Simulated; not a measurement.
# LuBi2O4Br, PBE: a self-consistent calculation at fixed positions

Program: an electronic-structure code (development build), plane waves with its own PAW datasets. The cell is strained, with displaced atoms. It was generated, and needn't be a real material.

## Input

Lengths are in Å, energies in eV and positions fractional. Keys for the starting density, mixing and convergence are left out.

```yaml
crystal:
  lattice:
    - [3.833133, -0.037165, -0.017986]
    - [-0.037165, 3.832993, 0.072398]
    - [-0.042707, 0.17191, 9.279213]
  atoms:
    - { symbol: Lu, position: [0.012796, 0.049183, 0.000477] }
    - { symbol: Bi, position: [0.460455, 0.573163, 0.713446] }
    - { symbol: Bi, position: [0.468452, 0.557643, 0.264575] }
    - { symbol: O, position: [0.452928, 0.090462, 0.842914] }
    - { symbol: O, position: [0.994232, 0.478456, 0.832295] }
    - { symbol: O, position: [0.497222, 0.046093, 0.140096] }
    - { symbol: O, position: [0.998397, 0.498029, 0.143482] }
    - { symbol: Br, position: [0.955264, 0.020114, 0.489751] }
kpoints:
  mp_grid: { grid: [5, 5, 2], shift: [0.5, 0.0, 0.0] }
magnetization:
  spin_polarized: false
scf:
  occupations: { method: fermi_dirac }
  lower_state_search: "off"
hamiltonian:
  pseudopotentials: { kind: paw }
  xc: pbe
total_charge: 1
basis:
  ecutwfc: 420
```

## Result

- Free energy: -44592.5875 eV per cell, -5574.0734 eV per atom (its zero depends on the PAW datasets)
- Energy extrapolated to zero smearing: -44592.5169 eV per cell
- Valence electrons: 85
- k-points at the start of the run: 26
- Spin: not polarised

Electrons near each atom are the smooth valence density's integral over a sphere (radii in Å: Lu 1.40, Bi 1.40, O 0.95, Br 1.40). The spheres may overlap, only waves up to 11 Å⁻¹ are summed, and the values aren't ionic charges.

| Atom | Electrons |
|---|---|
| Lu 1 | 22.91 |
| Bi 2 | 12.66 |
| Bi 3 | 12.68 |
| O 4 | 5.61 |
| O 5 | 5.62 |
| O 6 | 5.67 |
| O 7 | 5.68 |
| Br 8 | 5.96 |

Long-wave Fourier components of the smooth valence density, as its integral over the cell times exp(-iG·r), in electrons:

| h k l | d, Å | Re | Im |
|---|---|---|---|
| 0 0 1 | 9.274 | 26.4 | 0.07 |
| 0 0 2 | 4.637 | -2.09 | -3.33 |
| 1 0 0 | 3.833 | 4.64 | -6.00 |
| 0 1 0 | 3.830 | 3.89 | -3.64 |
| 0 1 1 | 3.588 | 17.7 | -9.57 |
| 1 0 -1 | 3.553 | 16.3 | -2.91 |
| 1 0 1 | 3.531 | 19.2 | -2.28 |
| 0 1 -1 | 3.495 | 15.8 | -8.87 |
| 0 0 3 | 3.091 | 4.63 | -2.63 |
| 0 1 2 | 3.009 | 36.3 | -8.10 |
| 1 0 -2 | 2.967 | 32.7 | 0.88 |
| 1 0 2 | 2.942 | 33.2 | 5.03 |
| 0 1 -2 | 2.901 | 30.2 | -11.3 |
| 1 -1 0 | 2.736 | 14.1 | 8.92 |

This state isn't known to be the ground state.
